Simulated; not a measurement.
# Mg2Ti2O6, r2SCAN: a self-consistent calculation at fixed positions

Program: an electronic-structure code (development build), plane waves with its own PAW datasets. The cell is a known structure type with other elements put in, at an estimated volume. It was generated, and needn't be a real material.

## Input

Lengths are in Å, energies in eV and positions fractional. Keys for the starting density, mixing and convergence are left out.

```yaml
crystal:
  lattice:
    - [3.61569327, 3.61569327, 0.0]
    - [3.61569327, -3.61569327, 0.0]
    - [0.0, 0.0, 3.61569327]
  atoms:
    - { symbol: Mg, position: [0.0, 0.0, 0.0] }
    - { symbol: Mg, position: [0.5, 0.5, 0.0] }
    - { symbol: Ti, position: [0.0, 0.5, 0.5] }
    - { symbol: Ti, position: [0.5, 0.0, 0.5] }
    - { symbol: O, position: [0.0, 0.5, 0.0] }
    - { symbol: O, position: [0.5, 0.0, 0.0] }
    - { symbol: O, position: [0.25, 0.25, 0.5] }
    - { symbol: O, position: [0.75, 0.75, 0.5] }
    - { symbol: O, position: [0.25, 0.75, 0.5] }
    - { symbol: O, position: [0.75, 0.25, 0.5] }
kpoints:
  mp_grid: { grid: [4, 4, 5], shift: [0.5, 0.5, 0.0] }
magnetization:
  spin_polarized: true
scf:
  occupations: { method: fermi_dirac }
hamiltonian:
  pseudopotentials: { kind: paw }
  xc: r2scan
basis:
  ecutwfc: 500
```

## Result

- Free energy: -12283.1736 eV per cell, -1228.3174 eV per atom (its zero depends on the PAW datasets)
- Energy extrapolated to zero smearing: -12283.1736 eV per cell
- Valence electrons: 80
- k-points at the start of the run: 9
- Spin: collinear, with every site's spin moment under 0.01 μB

Electrons near each atom are the smooth valence density's integral over a sphere (radii in Å: Mg 1.40, Ti 1.40, O 0.95). The spheres may overlap, only waves up to 11 Å⁻¹ are summed, and the values aren't ionic charges.

| Atom | Electrons |
|---|---|
| Mg 1 | 8.60 |
| Mg 2 | 8.60 |
| Ti 3 | 13.89 |
| Ti 4 | 13.89 |
| O 5 | 5.93 |
| O 6 | 5.93 |
| O 7 | 5.93 |
| O 8 | 5.93 |
| O 9 | 5.93 |
| O 10 | 5.93 |

Long-wave Fourier components of the smooth valence density, as the integral over the cell of the density times exp(-iG·r), in electrons:

| h k l | d, Å | Re | Im |
|---|---|---|---|
| 0 0 1 | 3.616 | -11.4 | 0.00 |
| 1 1 0 | 3.616 | -11.4 | 0.00 |
| 1 -1 0 | 3.616 | -11.4 | 0.00 |
| 0 2 0 | 2.557 | 17.5 | 0.00 |
| 1 1 1 | 2.557 | 17.5 | 0.00 |
| 1 1 -1 | 2.557 | 17.5 | 0.00 |
| 1 -1 1 | 2.557 | 17.5 | 0.00 |
| 1 -1 -1 | 2.557 | 17.5 | 0.00 |
| 2 0 0 | 2.557 | 17.5 | 0.00 |
| 0 2 1 | 2.087 | 21.3 | 0.00 |
| 0 2 -1 | 2.087 | 21.3 | 0.00 |
| 2 0 1 | 2.087 | 21.3 | 0.00 |
| 2 0 -1 | 2.087 | 21.3 | 0.00 |
| 0 0 2 | 1.808 | 35.1 | 0.00 |

This state isn't known to be the ground state.
